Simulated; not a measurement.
# SeZn, r2SCAN: a self-consistent calculation at fixed positions

Program: an electronic-structure code (development build), plane waves with its own PAW datasets. The cell is a known structure type with other elements put in, at an estimated volume. It was generated, and needn't be a real material.

## Input

Lengths are in Å, energies in eV and positions fractional. Keys for the starting density, mixing and convergence are left out.

```yaml
crystal:
  lattice:
    - [3.408976, 0.0, 0.0]
    - [0.0, 3.408976, 0.0]
    - [0.0, 0.0, 3.408976]
  atoms:
    - { symbol: Se, position: [0.0, 0.0, 0.0] }
    - { symbol: Zn, position: [0.5, 0.5, 0.5] }
kpoints:
  mp_grid: { grid: [5, 5, 5], shift: [0.0, 0.0, 0.0] }
magnetization:
  spin_polarized: false
scf:
  occupations: { method: tetrahedron }
  lower_state_search: "off"
hamiltonian:
  pseudopotentials: { kind: paw }
  xc: r2scan
basis:
  ecutwfc: 500
```

## Result

- Free energy: -8803.5097 eV per cell, -4401.7549 eV per atom (its zero depends on the PAW datasets)
- Valence electrons: 28
- k-points at the start of the run: 10
- Spin: not polarised

Electrons near each atom are the smooth valence density's integral over a sphere (radii in Å: Se 1.40, Zn 1.40). The spheres may overlap, only waves up to 11 Å⁻¹ are summed, and the values aren't ionic charges.

| Atom | Electrons |
|---|---|
| Se 1 | 14.86 |
| Zn 2 | 10.76 |

Long-wave Fourier components of the smooth valence density, as its integral over the cell times exp(-iG·r), in electrons:

| h k l | d, Å | Re | Im |
|---|---|---|---|
| 0 0 1 | 3.409 | 2.85 | 0.00 |
| 0 1 0 | 3.409 | 2.85 | 0.00 |
| 1 0 0 | 3.409 | 2.85 | 0.00 |
| 0 1 1 | 2.410 | 16.6 | 0.00 |
| 0 1 -1 | 2.410 | 16.6 | 0.00 |
| 1 0 1 | 2.410 | 16.6 | 0.00 |
| 1 0 -1 | 2.410 | 16.6 | 0.00 |
| 1 1 0 | 2.410 | 16.6 | 0.00 |
| 1 -1 0 | 2.410 | 16.6 | 0.00 |
| 1 1 1 | 1.968 | 1.24 | 0.00 |
| 1 1 -1 | 1.968 | 1.24 | 0.00 |
| 1 -1 1 | 1.968 | 1.24 | 0.00 |
| 1 -1 -1 | 1.968 | 1.24 | 0.00 |
| 0 0 2 | 1.704 | 12.1 | 0.00 |

This state isn't known to be the ground state.
